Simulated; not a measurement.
# O6Cs2MoMn, a composed functional: a self-consistent calculation at fixed positions

Program: an electronic-structure code (development build), plane waves with its own PAW datasets. The cell is a known structure type with other elements put in, at an estimated volume. It was generated, and needn't be a real material.

## Input

Lengths are in Å, energies in eV and positions fractional. Keys for the starting density, mixing and convergence are left out.

```yaml
crystal:
  lattice:
    - [0.0, 4.25630077, 4.25630077]
    - [4.25630077, 0.0, 4.25630077]
    - [4.25630077, 4.25630077, 0.0]
  atoms:
    - { symbol: O, position: [0.736, 0.264, 0.264] }
    - { symbol: O, position: [0.264, 0.736, 0.264] }
    - { symbol: O, position: [0.264, 0.736, 0.736] }
    - { symbol: O, position: [0.736, 0.264, 0.736] }
    - { symbol: O, position: [0.264, 0.264, 0.736] }
    - { symbol: O, position: [0.736, 0.736, 0.264] }
    - { symbol: Cs, position: [0.25, 0.25, 0.25] }
    - { symbol: Cs, position: [0.75, 0.75, 0.75] }
    - { symbol: Mo, position: [0.5, 0.5, 0.5] }
    - { symbol: Mn, position: [0.0, 0.0, 0.0] }
kpoints:
  mp_grid: { grid: [4, 4, 4], shift: [0.0, 0.0, 0.0] }
magnetization:
  spin_polarized: false
scf:
  occupations: { method: fermi_dirac }
  lower_state_search: "off"
hamiltonian:
  pseudopotentials: { kind: paw }
  xc: { exchange: { pbe: 0.22, rpw86: 0.78 }, correlation: pbe }
basis:
  ecutwfc: 420
```

## Result

- Free energy: -23762.6207 eV per cell, -2376.2621 eV per atom (its zero depends on the PAW datasets)
- Energy extrapolated to zero smearing: -23762.4701 eV per cell
- Valence electrons: 83
- k-points at the start of the run: 8
- Spin: not polarised

Electrons near each atom are the smooth valence density's integral over a sphere (radii in Å: O 0.95, Cs 1.40, Mo 1.40, Mn 1.40). The spheres may overlap, only waves up to 11 Å⁻¹ are summed, and the values aren't ionic charges.

| Atom | Electrons |
|---|---|
| O 1 | 5.55 |
| O 2 | 5.55 |
| O 3 | 5.55 |
| O 4 | 5.55 |
| O 5 | 5.55 |
| O 6 | 5.55 |
| Cs 7 | 6.76 |
| Cs 8 | 6.76 |
| Mo 9 | 12.93 |
| Mn 10 | 13.85 |

Long-wave Fourier components of the smooth valence density, as its integral over the cell times exp(-iG·r), in electrons:

| h k l | d, Å | Re | Im |
|---|---|---|---|
| 0 0 1 | 4.915 | -0.88 | 0.00 |
| 0 1 0 | 4.915 | -0.88 | 0.00 |
| 1 0 0 | 4.915 | -0.88 | 0.00 |
| 1 1 1 | 4.915 | -0.88 | 0.00 |
| 0 1 1 | 4.256 | 22.2 | 0.00 |
| 1 0 1 | 4.256 | 22.2 | 0.00 |
| 1 1 0 | 4.256 | 22.2 | 0.00 |
| 0 1 -1 | 3.010 | 15.0 | 0.00 |
| 1 0 -1 | 3.010 | 15.0 | 0.00 |
| 1 1 2 | 3.010 | 15.0 | 0.00 |
| 1 -1 0 | 3.010 | 15.0 | 0.00 |
| 1 2 1 | 3.010 | 15.0 | 0.00 |
| 2 1 1 | 3.010 | 15.0 | 0.00 |
| 0 1 2 | 2.567 | 3.65 | 0.00 |

This state isn't known to be the ground state.
